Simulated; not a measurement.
# Ni4W, a composed functional: a self-consistent calculation at fixed positions

Program: an electronic-structure code (development build), plane waves with its own PAW datasets. The cell is strained, with displaced atoms. It was generated, and needn't be a real material.

## Input

Lengths are in Å, energies in eV and positions fractional. Keys for the starting density, mixing and convergence are left out.

```yaml
crystal:
  lattice:
    - [-0.001853, 0.001558, 3.516254]
    - [2.836638, -2.833967, 1.755377]
    - [2.84292, 2.838396, -1.758364]
  atoms:
    - { symbol: Ni, position: [0.383603, 0.794178, 0.584871] }
    - { symbol: Ni, position: [0.21058, 0.364075, 0.793783] }
    - { symbol: Ni, position: [0.566975, 0.212625, 0.392046] }
    - { symbol: Ni, position: [0.848245, 0.559639, 0.250018] }
    - { symbol: W, position: [0.041619, 0.979204, 0.035584] }
kpoints:
  mp_grid: { grid: [4, 3, 3], shift: [0, 0, 0] }
magnetization:
  spin_polarized: false
scf:
  occupations: { method: fermi_dirac, width: 0.0775 }
hamiltonian:
  pseudopotentials: { kind: paw }
  xc:
    exchange: hjs_pbesol
    correlation: pbesol
    exx: { coeff: 0.24, omega: 0.155 }
basis:
  ecutwfc: 420
```

## Result

The hybrid ran on the mesh above. Its free energy and density were then corrected to a 6×5×5 mesh, by adding the change that a PBEsol run showed between the two meshes.

- Free energy: -33539.0559 eV per cell, -6707.8112 eV per atom (its zero depends on the PAW datasets)
- Valence electrons: 86
- k-points at the start of the run: 19
- Spin: not polarised

Electrons near each atom are the smooth valence density's integral over a sphere (radii in Å: Ni 1.38, W 1.40). The spheres may overlap, only waves up to 11 Å⁻¹ are summed, and the values aren't ionic charges.

| Atom | Electrons |
|---|---|
| Ni 1 | 18.23 |
| Ni 2 | 18.16 |
| Ni 3 | 18.36 |
| Ni 4 | 18.27 |
| W 5 | 12.58 |

Long-wave Fourier components of the smooth valence density, as the integral over the cell of the density times exp(-iG·r), in electrons:

| h k l | d, Å | Re | Im |
|---|---|---|---|
| 0 0 1 | 4.017 | -11.7 | -4.53 |
| 0 1 0 | 4.011 | -7.11 | -4.88 |
| 1 0 -1 | 2.991 | -5.46 | 1.68 |
| 1 0 0 | 2.990 | -4.43 | -7.54 |
| 1 1 0 | 2.988 | -7.98 | -1.11 |
| 1 1 -1 | 2.988 | -4.51 | 1.30 |
| 0 1 1 | 2.840 | -1.33 | -0.47 |
| 0 1 -1 | 2.837 | -1.54 | -5.23 |
| 1 0 -2 | 2.060 | -5.31 | -0.44 |
| 1 -1 -1 | 2.059 | 45.7 | -4.55 |
| 1 0 1 | 2.059 | 43.9 | -3.53 |
| 1 1 1 | 2.059 | -3.42 | 0.90 |
| 1 1 -2 | 2.058 | 45.0 | 7.75 |
| 1 -1 0 | 2.058 | -8.33 | -5.99 |

This state isn't known to be the ground state. Spin polarisation was switched off, and a magnetic state may lie much lower.
